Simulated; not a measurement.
# Cr2F6, r2SCAN +U: a self-consistent calculation at fixed positions

Program: an electronic-structure code (development build), plane waves with its own PAW datasets. The cell matches entry 2102659 of the Crystallography Open Database, at 1.017 times its volume per atom.

## Input

Lengths are in Å, energies in eV and positions fractional. Keys for the starting density, mixing and convergence are left out.

```yaml
crystal:
  lattice:
    - [2.32605502, 1.34295301, 4.411958]
    - [-2.32605502, 1.34295301, 4.411958]
    - [0.0, -2.68589596, 4.411958]
  atoms:
    - { symbol: Cr, position: [0.0, 0.0, 0.0], spin: 3.0 }
    - { symbol: Cr, position: [0.5, 0.5, 0.5], spin: 3.0 }
    - { symbol: F, position: [0.909, 0.591, 0.25] }
    - { symbol: F, position: [0.25, 0.909, 0.591] }
    - { symbol: F, position: [0.591, 0.25, 0.909] }
    - { symbol: F, position: [0.091, 0.409, 0.75] }
    - { symbol: F, position: [0.75, 0.091, 0.409] }
    - { symbol: F, position: [0.409, 0.75, 0.091] }
kpoints:
  mp_grid: { grid: [5, 5, 5], shift: [0.0, 0.0, 0.0] }
magnetization:
  spin_polarized: true
scf:
  occupations: { method: tetrahedron }
hamiltonian:
  pseudopotentials: { kind: paw }
  xc: r2scan
  hubbard:
    projectors: all-electron-ortho-atomic
    sites: [{ species: Cr, l: d, u: 4.68, j: 0.55 }]
basis:
  ecutwfc: 500
```

## Result

- Free energy: -11627.6192 eV per cell, -1453.4524 eV per atom (its zero depends on the PAW datasets)
- Valence electrons: 70
- k-points at the start of the run: 19
- Spin: collinear
- Total spin moment of the cell: about 6.0 μB

Electrons near each atom are the smooth valence density's integral over a sphere (radii in Å: Cr 1.40, F 0.96). The spheres may overlap, only waves up to 11 Å⁻¹ are summed, and the values aren't ionic charges. The spin moments are the program's own, from other spheres that don't overlap.

| Atom | Electrons | Spin moment, μB |
|---|---|---|
| Cr 1 | 14.38 | 2.39 |
| Cr 2 | 14.38 | 2.39 |
| F 3 | 6.83 | 0.02 |
| F 4 | 6.83 | 0.02 |
| F 5 | 6.83 | 0.02 |
| F 6 | 6.83 | 0.02 |
| F 7 | 6.83 | 0.02 |
| F 8 | 6.83 | 0.02 |

Long-wave Fourier components of the smooth valence density, as its integral over the cell times exp(-iG·r), in electrons:

| h k l | d, Å | Re | Im |
|---|---|---|---|
| 1 0 1 | 3.441 | 20.6 | 0.00 |
| 0 1 1 | 3.441 | 20.6 | 0.00 |
| 1 1 0 | 3.441 | 20.6 | 0.00 |
| 1 1 2 | 2.557 | 15.6 | 0.00 |
| 2 1 1 | 2.557 | 15.6 | 0.00 |
| 1 2 1 | 2.557 | 15.6 | 0.00 |
| 0 1 -1 | 2.326 | 1.40 | 0.00 |
| 1 0 -1 | 2.326 | 1.40 | 0.00 |
| 1 -1 0 | 2.326 | 1.40 | 0.00 |
| 2 2 2 | 2.206 | -12.0 | 0.00 |
| 0 1 2 | 2.058 | 21.5 | 0.00 |
| 1 0 2 | 2.058 | -21.5 | 0.00 |
| 0 2 1 | 2.058 | -21.5 | 0.00 |
| 2 0 1 | 2.058 | 21.5 | 0.00 |

This state isn't known to be the ground state.
